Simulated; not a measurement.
# Nb2O8Tb2, a composed functional: a self-consistent calculation at fixed positions

Program: an electronic-structure code (development build), plane waves with its own PAW datasets. The cell is a slab in vacuum. It was generated, and needn't be a real material.

## Input

Lengths are in Å, energies in eV and positions fractional. Keys for the starting density, mixing and convergence are left out.

```yaml
crystal:
  lattice:
    - [5.205203, 0.0, 0.0]
    - [2.301483, -6.450043, 0.0]
    - [0.0, 0.0, 12.461071]
  atoms:
    - { symbol: Nb, position: [0.739689, 0.013993, 0.236799] }
    - { symbol: Nb, position: [0.050885, 0.368173, 0.158525] }
    - { symbol: O, position: [0.906903, 0.058031, 0.10585] }
    - { symbol: O, position: [0.395967, 0.222867, 0.316458] }
    - { symbol: O, position: [0.862714, 0.346597, 0.274635] }
    - { symbol: O, position: [0.354496, 0.15041, 0.083948] }
    - { symbol: O, position: [0.588127, 0.797861, 0.207336] }
    - { symbol: O, position: [0.976961, 0.89486, 0.33413] }
    - { symbol: O, position: [0.183053, 0.578274, 0.169167] }
    - { symbol: O, position: [0.76301, 0.483668, 0.060472] }
    - { symbol: Tb, position: [0.339477, 0.77111, 0.037504] }
    - { symbol: Tb, position: [0.402021, 0.60651, 0.345554] }
kpoints:
  mp_grid: { grid: [4, 3, 1], shift: [0.5, 0.5, 0.0] }
magnetization:
  spin_polarized: false
scf:
  occupations: { method: fermi_dirac }
  lower_state_search: standard
hamiltonian:
  pseudopotentials: { kind: paw }
  xc: { exchange: r2scan, correlation: pbe }
basis:
  ecutwfc: 500
```

## Result

- Free energy: -33584.0601 eV per cell, -2798.6717 eV per atom (its zero depends on the PAW datasets)
- Energy extrapolated to zero smearing: -33583.9502 eV per cell
- Valence electrons: 112
- k-points at the start of the run: 6
- Spin: not polarised

Electrons near each atom are the smooth valence density's integral over a sphere (radii in Å: Nb 1.40, O 0.95, Tb 1.40). The spheres may overlap, only waves up to 11 Å⁻¹ are summed, and the values aren't ionic charges.

| Atom | Electrons |
|---|---|
| Nb 1 | 12.12 |
| Nb 2 | 12.43 |
| O 3 | 5.67 |
| O 4 | 5.58 |
| O 5 | 5.80 |
| O 6 | 5.61 |
| O 7 | 5.71 |
| O 8 | 5.85 |
| O 9 | 5.83 |
| O 10 | 5.70 |
| Tb 11 | 16.52 |
| Tb 12 | 16.51 |

Long-wave Fourier components of the smooth valence density, as its integral over the cell times exp(-iG·r), in electrons:

| h k l | d, Å | Re | Im |
|---|---|---|---|
| 0 0 1 | 12.461 | 28.8 | -78.6 |
| 0 1 0 | 6.450 | -5.15 | 10.9 |
| 0 0 2 | 6.231 | -18.1 | -15.2 |
| 0 1 1 | 5.728 | 5.14 | 7.00 |
| 0 1 -1 | 5.728 | 1.84 | -0.34 |
| 1 0 0 | 4.902 | -7.80 | -10.9 |
| 1 1 0 | 4.746 | 15.4 | -5.35 |
| 1 0 1 | 4.562 | 1.79 | -3.49 |
| 1 0 -1 | 4.562 | 4.56 | -7.55 |
| 0 1 2 | 4.481 | -6.69 | 5.49 |
| 0 1 -2 | 4.481 | 6.34 | 14.6 |
| 1 1 1 | 4.436 | 0.70 | -21.3 |
| 1 1 -1 | 4.436 | -7.56 | -9.23 |
| 0 0 3 | 4.154 | 17.6 | -10.2 |

This state isn't known to be the ground state.
